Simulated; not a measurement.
# Tb4Cd2Ge4, a composed functional: a self-consistent calculation at fixed positions

Program: an electronic-structure code (development build), plane waves with its own PAW datasets. The cell is a slab in vacuum. It was generated, and needn't be a real material.

## Input

Lengths are in Å, energies in eV and positions fractional. Keys for the starting density, mixing and convergence are left out.

```yaml
crystal:
  lattice:
    - [8.5432, 0.0, 0.0]
    - [0.88702, -8.355714, 0.0]
    - [0.0, 0.0, 20.45539695]
  atoms:
    - { symbol: Tb, position: [0.369145, 0.38838, 0.46129995] }
    - { symbol: Tb, position: [0.588294, 0.861655, 0.48239304] }
    - { symbol: Tb, position: [0.016427, 0.656259, 0.48559081] }
    - { symbol: Tb, position: [0.919668, 0.021507, 0.57386943] }
    - { symbol: Cd, position: [0.773066, 0.423784, 0.53029248] }
    - { symbol: Cd, position: [0.183361, 0.012624, 0.46367448] }
    - { symbol: Ge, position: [0.864016, 0.975385, 0.41553826] }
    - { symbol: Ge, position: [0.110687, 0.304688, 0.54228839] }
    - { symbol: Ge, position: [0.323874, 0.768144, 0.5548372] }
    - { symbol: Ge, position: [0.594842, 0.211763, 0.58446174] }
kpoints:
  mp_grid: { grid: [2, 2, 1], shift: [0.0, 0.5, 0.0] }
magnetization:
  spin_polarized: false
scf:
  occupations: { method: fermi_dirac, width: 0.0716 }
  lower_state_search: "off"
hamiltonian:
  pseudopotentials: { kind: paw }
  xc:
    exchange: { pbe: { weight: 1.0, kappa: 1.135, mu: 0.2422 } }
    correlation: pbesol
efield:
  axis: 3
  dipole_correction: true
  amplitude: 0.092
basis:
  ecutwfc: 420
```

## Result

- Free energy: -73777.8819 eV per cell, -7377.7882 eV per atom (its zero depends on the PAW datasets)
- Energy extrapolated to zero smearing: -73777.3387 eV per cell
- Valence electrons: 172
- k-points at the start of the run: 2
- Spin: not polarised

Electrons near each atom are the smooth valence density's integral over a sphere (radii in Å: Tb 1.40, Cd 1.40, Ge 1.40). The spheres may overlap, only waves up to 11 Å⁻¹ are summed, and the values aren't ionic charges.

| Atom | Electrons |
|---|---|
| Tb 1 | 16.78 |
| Tb 2 | 16.79 |
| Tb 3 | 16.82 |
| Tb 4 | 16.81 |
| Cd 5 | 18.70 |
| Cd 6 | 18.68 |
| Ge 7 | 12.63 |
| Ge 8 | 12.72 |
| Ge 9 | 12.62 |
| Ge 10 | 12.60 |

Long-wave Fourier components of the smooth valence density, as the integral over the cell of the density times exp(-iG·r), in electrons:

| h k l | d, Å | Re | Im |
|---|---|---|---|
| 0 0 1 | 20.455 | -161 | 7.71 |
| 0 0 2 | 10.228 | 132 | -13.0 |
| 1 0 0 | 8.495 | 18.3 | 1.60 |
| 0 1 0 | 8.356 | 21.0 | -6.12 |
| 1 0 1 | 7.846 | -22.6 | -0.78 |
| 1 0 -1 | 7.846 | -11.4 | 1.37 |
| 0 1 1 | 7.735 | -8.19 | 1.50 |
| 0 1 -1 | 7.735 | -25.8 | 7.19 |
| 0 0 3 | 6.819 | -92.6 | 14.2 |
| 1 0 2 | 6.535 | 24.0 | -4.22 |
| 1 0 -2 | 6.535 | 2.71 | -5.86 |
| 0 1 2 | 6.471 | -8.76 | 5.91 |
| 0 1 -2 | 6.471 | 21.6 | -5.12 |
| 1 1 0 | 6.299 | 15.6 | 6.98 |

This state isn't known to be the ground state. Spin polarisation was switched off, and a magnetic state may lie much lower.
